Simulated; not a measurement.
# Nd2Ni2Mg10, PBE: a self-consistent calculation at fixed positions

Program: an electronic-structure code (development build), plane waves with its own PAW datasets. The cell is a slab in vacuum. It was generated, and needn't be a real material.

## Input

Lengths are in Å, energies in eV and positions fractional. Keys for the starting density, mixing and convergence are left out.

```yaml
crystal:
  lattice:
    - [4.327603, 0.0, 0.0]
    - [2.14466, -5.062628, 0.0]
    - [0.0, 0.0, 23.369057]
  atoms:
    - { symbol: Nd, position: [0.63153, 0.778675, 0.122845] }
    - { symbol: Nd, position: [0.427828, 0.230058, 0.415173] }
    - { symbol: Ni, position: [0.339842, 0.35574, 0.126338] }
    - { symbol: Ni, position: [0.680135, 0.630977, 0.420604] }
    - { symbol: Mg, position: [0.916955, 0.229004, 0.189841] }
    - { symbol: Mg, position: [0.134192, 0.802905, 0.485429] }
    - { symbol: Mg, position: [0.131834, 0.806597, 0.355721] }
    - { symbol: Mg, position: [0.90226, 0.191341, 0.064664] }
    - { symbol: Mg, position: [0.186386, 0.612493, 0.224915] }
    - { symbol: Mg, position: [0.806803, 0.427456, 0.530043] }
    - { symbol: Mg, position: [0.827082, 0.405021, 0.321872] }
    - { symbol: Mg, position: [0.18404, 0.583496, 0.024442] }
    - { symbol: Mg, position: [0.544543, 0.026449, 0.275193] }
    - { symbol: Mg, position: [0.528116, 0.994234, 0.572209] }
kpoints:
  mp_grid: { grid: [5, 4, 1], shift: [0.5, 0.0, 0.0] }
magnetization:
  spin_polarized: false
scf:
  occupations: { method: fermi_dirac }
  lower_state_search: "off"
hamiltonian:
  pseudopotentials: { kind: paw }
  xc: pbe
basis:
  ecutwfc: 420
```

## Result

- Free energy: -45575.4832 eV per cell, -3255.3917 eV per atom (its zero depends on the PAW datasets)
- Energy extrapolated to zero smearing: -45574.7670 eV per cell
- Valence electrons: 164
- k-points at the start of the run: 11
- Spin: not polarised

Electrons near each atom are the smooth valence density's integral over a sphere (radii in Å: Nd 1.40, Ni 1.38, Mg 1.40). The spheres may overlap, only waves up to 11 Å⁻¹ are summed, and the values aren't ionic charges.

| Atom | Electrons |
|---|---|
| Nd 1 | 11.56 |
| Nd 2 | 11.56 |
| Ni 3 | 17.57 |
| Ni 4 | 17.53 |
| Mg 5 | 9.03 |
| Mg 6 | 8.95 |
| Mg 7 | 9.02 |
| Mg 8 | 8.97 |
| Mg 9 | 8.98 |
| Mg 10 | 8.84 |
| Mg 11 | 9.03 |
| Mg 12 | 8.85 |
| Mg 13 | 8.91 |
| Mg 14 | 8.75 |

Long-wave Fourier components of the smooth valence density, as its integral over the cell times exp(-iG·r), in electrons:

| h k l | d, Å | Re | Im |
|---|---|---|---|
| 0 0 1 | 23.369 | -21.6 | -83.7 |
| 0 0 2 | 11.684 | 22.6 | -13.5 |
| 0 0 3 | 7.790 | -19.8 | -33.0 |
| 0 0 4 | 5.842 | -16.3 | -4.87 |
| 0 1 0 | 5.063 | -19.7 | -1.12 |
| 0 1 1 | 4.948 | -9.58 | -2.53 |
| 0 1 -1 | 4.948 | -0.43 | -29.5 |
| 0 0 5 | 4.674 | 1.33 | 4.68 |
| 0 1 2 | 4.645 | -26.6 | 6.56 |
| 0 1 -2 | 4.645 | 10.6 | 10.5 |
| 0 1 3 | 4.245 | 7.66 | 23.1 |
| 0 1 -3 | 4.245 | 1.98 | -13.0 |
| 1 0 0 | 3.985 | -6.94 | 3.81 |
| 1 1 0 | 3.974 | -6.75 | 2.31 |

This state isn't known to be the ground state.
